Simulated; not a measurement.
# Pb4Mg8, PBEsol: a self-consistent calculation at fixed positions

Program: an electronic-structure code (development build), plane waves with its own PAW datasets. The cell is a crystal's, with a point defect. It was generated, and needn't be a real material.

## Input

Lengths are in Å, energies in eV and positions fractional. Keys for the starting density, mixing and convergence are left out.

```yaml
crystal:
  lattice:
    - [-6.777188, -0.025704, -0.108656]
    - [0.108656, -0.056606, 6.884931]
    - [3.468626, 6.735296, 3.440187]
  atoms:
    - { symbol: Pb, position: [0.001467, 0.99234, 0.004725] }
    - { symbol: Pb, position: [0.490173, 0.515381, 0.99843] }
    - { symbol: Pb, position: [0.752612, 0.759658, 0.496947] }
    - { symbol: Mg, position: [0.248061, 0.250663, 0.501315] }
    - { symbol: Mg, position: [0.865522, 0.122196, 0.244249] }
    - { symbol: Mg, position: [0.377911, 0.624434, 0.253917] }
    - { symbol: Mg, position: [0.622439, 0.873591, 0.749453] }
    - { symbol: Mg, position: [0.126792, 0.378659, 0.753005] }
    - { symbol: Mg, position: [0.620117, 0.373077, 0.738153] }
    - { symbol: Mg, position: [0.13234, 0.877335, 0.761954] }
    - { symbol: Pb, position: [0.874961, 0.620335, 0.248084] }
    - { symbol: Mg, position: [0.376581, 0.143092, 0.246972] }
kpoints:
  mp_grid: { grid: [3, 3, 3], shift: [0.5, 0.0, 0.5] }
magnetization:
  spin_polarized: false
scf:
  occupations: { method: fermi_dirac }
  lower_state_search: "off"
hamiltonian:
  pseudopotentials: { kind: paw }
  xc: pbesol
basis:
  ecutwfc: 420
```

## Result

- Free energy: -62314.8447 eV per cell, -5192.9037 eV per atom (its zero depends on the PAW datasets)
- Energy extrapolated to zero smearing: -62314.7666 eV per cell
- Valence electrons: 136
- k-points at the start of the run: 14
- Spin: not polarised

Electrons near each atom are the smooth valence density's integral over a sphere (radii in Å: Pb 1.40, Mg 1.40). The spheres may overlap, only waves up to 11 Å⁻¹ are summed, and the values aren't ionic charges.

| Atom | Electrons |
|---|---|
| Pb 1 | 12.26 |
| Pb 2 | 12.29 |
| Pb 3 | 12.25 |
| Mg 4 | 9.03 |
| Mg 5 | 8.86 |
| Mg 6 | 8.90 |
| Mg 7 | 8.87 |
| Mg 8 | 8.87 |
| Mg 9 | 8.84 |
| Mg 10 | 8.89 |
| Pb 11 | 12.15 |
| Mg 12 | 8.86 |

Long-wave Fourier components of the smooth valence density, as the integral over the cell of the density times exp(-iG·r), in electrons:

| h k l | d, Å | Re | Im |
|---|---|---|---|
| 0 0 1 | 6.750 | 3.52 | -3.46 |
| 0 1 0 | 6.173 | -2.23 | 5.77 |
| 0 1 1 | 6.090 | 2.00 | 1.72 |
| 1 0 -1 | 6.074 | -2.36 | -1.80 |
| 1 0 0 | 6.035 | 1.09 | 3.84 |
| 1 -1 -1 | 4.907 | 4.47 | 1.42 |
| 1 1 0 | 4.753 | 0.04 | 1.98 |
| 1 -1 0 | 3.981 | 36.8 | -0.07 |
| 1 -1 -2 | 3.957 | 37.0 | 3.14 |
| 1 1 -1 | 3.918 | 34.8 | -2.08 |
| 1 1 1 | 3.855 | 36.9 | 0.72 |
| 0 1 -1 | 3.796 | 0.01 | -1.18 |
| 1 0 -2 | 3.762 | -1.74 | -0.68 |
| 0 1 2 | 3.738 | -0.28 | 2.38 |

This state isn't known to be the ground state.
